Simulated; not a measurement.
# Sr2F2Bi2Be4, a composed functional: a self-consistent calculation at fixed positions

Program: an electronic-structure code (development build), plane waves with its own PAW datasets. The cell is a known structure type with other elements put in, at an estimated volume. It was generated, and needn't be a real material.

## Input

Lengths are in Å, energies in eV and positions fractional. Keys for the starting density, mixing and convergence are left out.

```yaml
crystal:
  lattice:
    - [3.738682, 0.0, 0.0]
    - [0.0, 3.738682, 0.0]
    - [0.0, 0.0, 12.661475]
  atoms:
    - { symbol: Sr, position: [0.25, 0.25, 0.1025] }
    - { symbol: Sr, position: [0.75, 0.75, 0.8975] }
    - { symbol: F, position: [0.75, 0.25, 0.0] }
    - { symbol: F, position: [0.25, 0.75, 0.0] }
    - { symbol: Bi, position: [0.25, 0.25, 0.6286] }
    - { symbol: Bi, position: [0.75, 0.75, 0.3714] }
    - { symbol: Be, position: [0.25, 0.25, 0.379] }
    - { symbol: Be, position: [0.75, 0.75, 0.621] }
    - { symbol: Be, position: [0.25, 0.25, 0.811] }
    - { symbol: Be, position: [0.75, 0.75, 0.189] }
kpoints:
  mp_grid: { grid: [3, 3, 1], shift: [0, 0, 0] }
magnetization:
  spin_polarized: false
scf:
  occupations: { method: fermi_dirac }
hamiltonian:
  pseudopotentials: { kind: paw }
  xc: { exchange: pbe, correlation: pbe, exx: { coeff: 0.105 } }
basis:
  ecutwfc: 420
```

## Result

The hybrid ran on the mesh above. Its free energy and density were then corrected to a 5×5×2 mesh, by adding the change that a PBE run showed between the two meshes.

- Free energy: -33868.0379 eV per cell, -3386.8038 eV per atom (its zero depends on the PAW datasets)
- Valence electrons: 72
- k-points at the start of the run: 3
- Spin: not polarised

Electrons near each atom are the smooth valence density's integral over a sphere (radii in Å: Sr 1.40, F 0.96, Bi 1.40, Be 1.31). The spheres may overlap, only waves up to 11 Å⁻¹ are summed, and the values aren't ionic charges.

| Atom | Electrons |
|---|---|
| Sr 1 | 8.33 |
| Sr 2 | 8.33 |
| F 3 | 6.83 |
| F 4 | 6.83 |
| Bi 5 | 13.03 |
| Bi 6 | 13.03 |
| Be 7 | 1.57 |
| Be 8 | 1.57 |
| Be 9 | 1.76 |
| Be 10 | 1.76 |

Long-wave Fourier components of the smooth valence density, as its integral over the cell times exp(-iG·r), in electrons:

| h k l | d, Å | Re | Im |
|---|---|---|---|
| 0 0 1 | 12.662 | 7.77 | 0.00 |
| 0 0 2 | 6.331 | 14.7 | 0.00 |
| 0 0 3 | 4.221 | 23.2 | 0.00 |
| 0 1 1 | 3.586 | 7.35 | 0.00 |
| 0 1 -1 | 3.586 | -7.35 | 0.00 |
| 1 0 1 | 3.586 | 7.35 | 0.00 |
| 1 0 -1 | 3.586 | -7.35 | 0.00 |
| 0 1 2 | 3.219 | -24.5 | 0.00 |
| 0 1 -2 | 3.219 | 24.5 | 0.00 |
| 1 0 2 | 3.219 | -24.5 | 0.00 |
| 1 0 -2 | 3.219 | 24.5 | 0.00 |
| 0 0 4 | 3.165 | -14.9 | 0.00 |
| 0 1 3 | 2.799 | 0.72 | 0.00 |
| 0 1 -3 | 2.799 | -0.72 | 0.00 |

This state isn't known to be the ground state.
